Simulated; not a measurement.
# F6Cs2MnK, r2SCAN: a self-consistent calculation at fixed positions

Program: an electronic-structure code (development build), plane waves with its own PAW datasets. The cell is strained, with displaced atoms. It was generated, and needn't be a real material.

## Input

Lengths are in Å, energies in eV and positions fractional. Keys for the starting density, mixing and convergence are left out.

```yaml
crystal:
  lattice:
    - [-0.023615, 6.187261, -0.110567]
    - [6.006431, -0.023615, 0.10978]
    - [2.910936, 3.162871, -4.302427]
  atoms:
    - { symbol: F, position: [0.22724, 0.206108, 0.571111] }
    - { symbol: F, position: [0.783993, 0.782002, 0.432718] }
    - { symbol: F, position: [0.225527, 0.224865, 0.985238] }
    - { symbol: F, position: [0.213881, 0.777544, 0.997172] }
    - { symbol: F, position: [0.782999, 0.780296, 0.002047] }
    - { symbol: F, position: [0.788377, 0.21728, 0.012127] }
    - { symbol: Cs, position: [0.246594, 0.7694, 0.49723] }
    - { symbol: Cs, position: [0.740452, 0.246778, 0.50822] }
    - { symbol: Mn, position: [0.99119, 0.983631, 0.004199] }
    - { symbol: K, position: [0.511244, 0.4976, 0.996593] }
kpoints:
  mp_grid: { grid: [4, 4, 4], shift: [0.0, 0.0, 0.0] }
magnetization:
  spin_polarized: false
scf:
  occupations: { method: fermi_dirac }
  lower_state_search: "off"
hamiltonian:
  pseudopotentials: { kind: paw }
  xc: r2scan
basis:
  ecutwfc: 500
```

## Result

- Free energy: -21686.9062 eV per cell, -2168.6906 eV per atom (its zero depends on the PAW datasets)
- Energy extrapolated to zero smearing: -21686.7177 eV per cell
- Valence electrons: 84
- k-points at the start of the run: 36
- Spin: not polarised

Electrons near each atom are the smooth valence density's integral over a sphere (radii in Å: F 0.96, Cs 1.40, Mn 1.40, K 1.40). The spheres may overlap, only waves up to 11 Å⁻¹ are summed, and the values aren't ionic charges.

| Atom | Electrons |
|---|---|
| F 1 | 6.77 |
| F 2 | 6.78 |
| F 3 | 6.75 |
| F 4 | 6.77 |
| F 5 | 6.80 |
| F 6 | 6.76 |
| Cs 7 | 6.72 |
| Cs 8 | 6.72 |
| Mn 9 | 16.06 |
| K 10 | 7.97 |

Long-wave Fourier components of the smooth valence density, as its integral over the cell times exp(-iG·r), in electrons:

| h k l | d, Å | Re | Im |
|---|---|---|---|
| 1 0 1 | 5.109 | 15.5 | 0.42 |
| 0 1 0 | 5.009 | 14.2 | 1.21 |
| 1 0 0 | 4.935 | 13.1 | 0.96 |
| 0 1 1 | 4.839 | 12.5 | 0.79 |
| 1 -1 0 | 4.322 | 22.1 | -2.84 |
| 0 0 1 | 4.298 | 22.2 | 0.27 |
| 1 1 1 | 4.293 | 21.9 | 1.29 |
| 1 -1 1 | 3.130 | 13.4 | 1.07 |
| 2 0 1 | 3.092 | 13.0 | 0.29 |
| 1 1 0 | 3.039 | 11.9 | 1.81 |
| 1 1 2 | 3.036 | 12.5 | 0.06 |
| 0 2 1 | 3.002 | 11.4 | 1.97 |
| 1 -1 -1 | 2.971 | 11.5 | -0.12 |
| 2 -1 1 | 2.663 | 4.30 | 0.48 |

This state isn't known to be the ground state.
